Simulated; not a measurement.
# O4Os2, a composed functional: a self-consistent calculation at fixed positions

Program: an electronic-structure code (development build), plane waves with its own PAW datasets. The cell is a known structure type with other elements put in, at an estimated volume. It was generated, and needn't be a real material.

## Input

Lengths are in Å, energies in eV and positions fractional. Keys for the starting density, mixing and convergence are left out.

```yaml
crystal:
  lattice:
    - [4.445382, 0.0, 0.0]
    - [0.0, 5.002559, 0.0]
    - [0.0, 0.0, 2.403153]
  atoms:
    - { symbol: O, position: [0.18, 0.36, 0.0] }
    - { symbol: O, position: [0.82, 0.64, 0.0] }
    - { symbol: O, position: [0.68, 0.14, 0.5] }
    - { symbol: O, position: [0.32, 0.86, 0.5] }
    - { symbol: Os, position: [0.0, 0.0, 0.0] }
    - { symbol: Os, position: [0.5, 0.5, 0.5] }
kpoints:
  mp_grid: { grid: [4, 4, 7], shift: [0.5, 0.0, 0.5] }
magnetization:
  spin_polarized: false
scf:
  occupations: { method: fermi_dirac, width: 0.0466 }
  lower_state_search: "off"
hamiltonian:
  pseudopotentials: { kind: paw }
  xc: { exchange: r2scan, correlation: pbe }
basis:
  ecutwfc: 500
```

## Result

- Free energy: -25058.8608 eV per cell, -4176.4768 eV per atom (its zero depends on the PAW datasets)
- Energy extrapolated to zero smearing: -25058.8502 eV per cell
- Valence electrons: 56
- k-points at the start of the run: 24
- Spin: not polarised

Electrons near each atom are the smooth valence density's integral over a sphere (radii in Å: O 0.95, Os 1.40). The spheres may overlap, only waves up to 11 Å⁻¹ are summed, and the values aren't ionic charges.

| Atom | Electrons |
|---|---|
| O 1 | 5.87 |
| O 2 | 5.87 |
| O 3 | 5.87 |
| O 4 | 5.87 |
| Os 5 | 15.92 |
| Os 6 | 15.92 |

Long-wave Fourier components of the smooth valence density, as its integral over the cell times exp(-iG·r), in electrons:

| h k l | d, Å | Re | Im |
|---|---|---|---|
| 1 1 0 | 3.323 | 14.6 | 0.00 |
| 1 -1 0 | 3.323 | 14.6 | 0.00 |
| 0 2 0 | 2.501 | 11.8 | 0.00 |
| 2 0 0 | 2.223 | 3.77 | 0.00 |
| 1 2 0 | 2.180 | 11.8 | 0.00 |
| 1 -2 0 | 2.180 | -11.8 | 0.00 |
| 0 1 1 | 2.166 | 3.19 | 0.00 |
| 0 1 -1 | 2.166 | 3.19 | 0.00 |
| 1 0 1 | 2.114 | 16.8 | 0.00 |
| 1 0 -1 | 2.114 | 16.8 | 0.00 |
| 2 1 0 | 2.031 | -7.38 | 0.00 |
| 2 -1 0 | 2.031 | 7.38 | 0.00 |
| 1 1 1 | 1.947 | -8.13 | 0.00 |
| 1 1 -1 | 1.947 | -8.13 | 0.00 |

This state isn't known to be the ground state.
